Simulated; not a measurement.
# K2Zn2As2, PBE: a self-consistent calculation at fixed positions

Program: an electronic-structure code (development build), plane waves with its own PAW datasets. The cell is a slab in vacuum. It was generated, and needn't be a real material.

## Input

Lengths are in Å, energies in eV and positions fractional. Keys for the starting density, mixing and convergence are left out.

```yaml
crystal:
  lattice:
    - [10.962792, 0.0, 0.0]
    - [0.831404, -4.188235, 0.0]
    - [0.0, 0.0, 19.57870243]
  atoms:
    - { symbol: K, position: [0.887907, 0.602455, 0.57875544] }
    - { symbol: K, position: [0.476966, 0.767763, 0.48804322] }
    - { symbol: Zn, position: [0.779517, 0.609655, 0.42124456] }
    - { symbol: Zn, position: [0.138536, 0.904115, 0.57418052] }
    - { symbol: As, position: [0.170922, 0.441799, 0.49654615] }
    - { symbol: As, position: [0.702787, 0.092308, 0.49212229] }
kpoints:
  mp_grid: { grid: [2, 4, 1], shift: [0.0, 0.0, 0.0] }
magnetization:
  spin_polarized: false
scf:
  occupations: { method: fermi_dirac }
hamiltonian:
  pseudopotentials: { kind: paw }
  xc: pbe
basis:
  ecutwfc: 420
```

## Result

- Free energy: -19424.4800 eV per cell, -3237.4133 eV per atom (its zero depends on the PAW datasets)
- Energy extrapolated to zero smearing: -19424.4281 eV per cell
- Valence electrons: 72
- k-points at the start of the run: 6
- Spin: not polarised

Electrons near each atom are the smooth valence density's integral over a sphere (radii in Å: K 1.40, Zn 1.40, As 1.40). The spheres may overlap, only waves up to 11 Å⁻¹ are summed, and the values aren't ionic charges.

| Atom | Electrons |
|---|---|
| K 1 | 7.85 |
| K 2 | 7.82 |
| Zn 3 | 10.92 |
| Zn 4 | 11.00 |
| As 5 | 13.77 |
| As 6 | 13.92 |

Long-wave Fourier components of the smooth valence density, as its integral over the cell times exp(-iG·r), in electrons:

| h k l | d, Å | Re | Im |
|---|---|---|---|
| 0 0 1 | 19.579 | -67.4 | 2.08 |
| 1 0 0 | 10.753 | 10.4 | 7.79 |
| 0 0 2 | 9.789 | 55.0 | -3.23 |
| 1 0 1 | 9.425 | -1.41 | -0.77 |
| 1 0 -1 | 9.425 | -15.7 | -12.6 |
| 1 0 2 | 7.239 | -8.75 | -6.51 |
| 1 0 -2 | 7.239 | 16.1 | 14.0 |
| 0 0 3 | 6.526 | -38.5 | 2.92 |
| 1 0 3 | 5.579 | 17.3 | 12.1 |
| 1 0 -3 | 5.579 | -12.0 | -12.1 |
| 2 0 0 | 5.377 | -21.7 | -16.0 |
| 2 0 1 | 5.185 | 22.9 | 20.5 |
| 2 0 -1 | 5.185 | 17.7 | 11.5 |
| 0 0 4 | 4.895 | 22.3 | -1.17 |

This state isn't known to be the ground state.
